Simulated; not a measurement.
# KClO4, PBE: a self-consistent calculation at fixed positions

Program: an electronic-structure code (development build), plane waves with its own PAW datasets. The cell is a known structure type with other elements put in, at an estimated volume. It was generated, and needn't be a real material.

## Input

Lengths are in Å, energies in eV and positions fractional. Keys for the starting density, mixing and convergence are left out.

```yaml
crystal:
  lattice:
    - [0.0, 3.821609, 3.821609]
    - [3.821609, 0.0, 3.821609]
    - [3.821609, 3.821609, 0.0]
  atoms:
    - { symbol: K, position: [0.5, 0.5, 0.5] }
    - { symbol: Cl, position: [0.0, 0.0, 0.0] }
    - { symbol: O, position: [0.127, 0.127, 0.127] }
    - { symbol: O, position: [0.619, 0.127, 0.127] }
    - { symbol: O, position: [0.127, 0.127, 0.619] }
    - { symbol: O, position: [0.127, 0.619, 0.127] }
kpoints:
  mp_grid: { grid: [4, 4, 4], shift: [0.0, 0.0, 0.0] }
magnetization:
  spin_polarized: false
scf:
  occupations: { method: gaussian, width: 0.1363 }
  lower_state_search: "off"
hamiltonian:
  pseudopotentials: { kind: paw }
  xc: pbe
basis:
  ecutwfc: 420
```

## Result

- Free energy: -4878.0551 eV per cell, -813.0092 eV per atom (its zero depends on the PAW datasets)
- Energy extrapolated to zero smearing: -4878.0551 eV per cell
- Valence electrons: 40
- k-points at the start of the run: 8
- Spin: not polarised

Electrons near each atom are the smooth valence density's integral over a sphere (radii in Å: K 1.40, Cl 1.28, O 0.95). The spheres may overlap, only waves up to 11 Å⁻¹ are summed, and the values aren't ionic charges.

| Atom | Electrons |
|---|---|
| K 1 | 7.78 |
| Cl 2 | 7.54 |
| O 3 | 5.53 |
| O 4 | 5.53 |
| O 5 | 5.53 |
| O 6 | 5.53 |

Long-wave Fourier components of the smooth valence density, as its integral over the cell times exp(-iG·r), in electrons:

| h k l | d, Å | Re | Im |
|---|---|---|---|
| 0 1 0 | 4.413 | 5.16 | -7.67 |
| 1 0 0 | 4.413 | 5.16 | -7.67 |
| 1 1 1 | 4.413 | 5.16 | 7.67 |
| 0 0 1 | 4.413 | 5.16 | -7.67 |
| 0 1 1 | 3.822 | 9.68 | 0.00 |
| 1 0 1 | 3.822 | 9.68 | 0.00 |
| 1 1 0 | 3.822 | 9.68 | 0.00 |
| 1 1 2 | 2.702 | 6.92 | 0.00 |
| 1 2 1 | 2.702 | 6.92 | 0.00 |
| 1 -1 0 | 2.702 | 6.92 | 0.00 |
| 2 1 1 | 2.702 | 6.92 | 0.00 |
| 0 1 -1 | 2.702 | 6.92 | 0.00 |
| 1 0 -1 | 2.702 | 6.92 | 0.00 |
| 0 2 1 | 2.304 | -6.89 | -5.02 |

This state isn't known to be the ground state.
